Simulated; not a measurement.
# YPt, a composed functional: a self-consistent calculation at fixed positions

Program: an electronic-structure code (development build), plane waves with its own PAW datasets. The cell is a known structure type with other elements put in, at an estimated volume. It was generated, and needn't be a real material.

## Input

Lengths are in Å, energies in eV and positions fractional. Keys for the starting density, mixing and convergence are left out.

```yaml
crystal:
  lattice:
    - [3.461166, 0.0, 0.0]
    - [0.0, 3.461166, 0.0]
    - [0.0, 0.0, 3.461166]
  atoms:
    - { symbol: "Y", position: [0.0, 0.0, 0.0] }
    - { symbol: Pt, position: [0.5, 0.5, 0.5] }
kpoints:
  mp_grid: { grid: [5, 5, 5], shift: [0.5, 0.5, 0.5] }
magnetization:
  spin_polarized: false
scf:
  occupations: { method: gaussian, width: 0.0459 }
  lower_state_search: "off"
hamiltonian:
  pseudopotentials: { kind: paw }
  xc: { exchange: { rpbe: 0.28, b88: 0.72 }, correlation: lda }
basis:
  ecutwfc: 420
```

## Result

- Free energy: -16554.1571 eV per cell, -8277.0785 eV per atom (its zero depends on the PAW datasets)
- Energy extrapolated to zero smearing: -16554.1568 eV per cell
- Valence electrons: 29
- k-points at the start of the run: 10
- Spin: not polarised

Electrons near each atom are the smooth valence density's integral over a sphere (radii in Å: Y 1.40, Pt 1.40). The spheres may overlap, only waves up to 11 Å⁻¹ are summed, and the values aren't ionic charges.

| Atom | Electrons |
|---|---|
| Y 1 | 8.96 |
| Pt 2 | 17.09 |

Long-wave Fourier components of the smooth valence density, as the integral over the cell of the density times exp(-iG·r), in electrons:

| h k l | d, Å | Re | Im |
|---|---|---|---|
| 0 0 1 | 3.461 | -6.23 | 0.00 |
| 0 1 0 | 3.461 | -6.23 | 0.00 |
| 1 0 0 | 3.461 | -6.23 | 0.00 |
| 0 1 1 | 2.447 | 12.7 | 0.00 |
| 0 1 -1 | 2.447 | 12.7 | 0.00 |
| 1 0 1 | 2.447 | 12.7 | 0.00 |
| 1 0 -1 | 2.447 | 12.7 | 0.00 |
| 1 1 0 | 2.447 | 12.7 | 0.00 |
| 1 -1 0 | 2.447 | 12.7 | 0.00 |
| 1 1 1 | 1.998 | -3.38 | 0.00 |
| 1 1 -1 | 1.998 | -3.38 | 0.00 |
| 1 -1 1 | 1.998 | -3.38 | 0.00 |
| 1 -1 -1 | 1.998 | -3.38 | 0.00 |
| 0 0 2 | 1.731 | 6.74 | 0.00 |

This state isn't known to be the ground state.
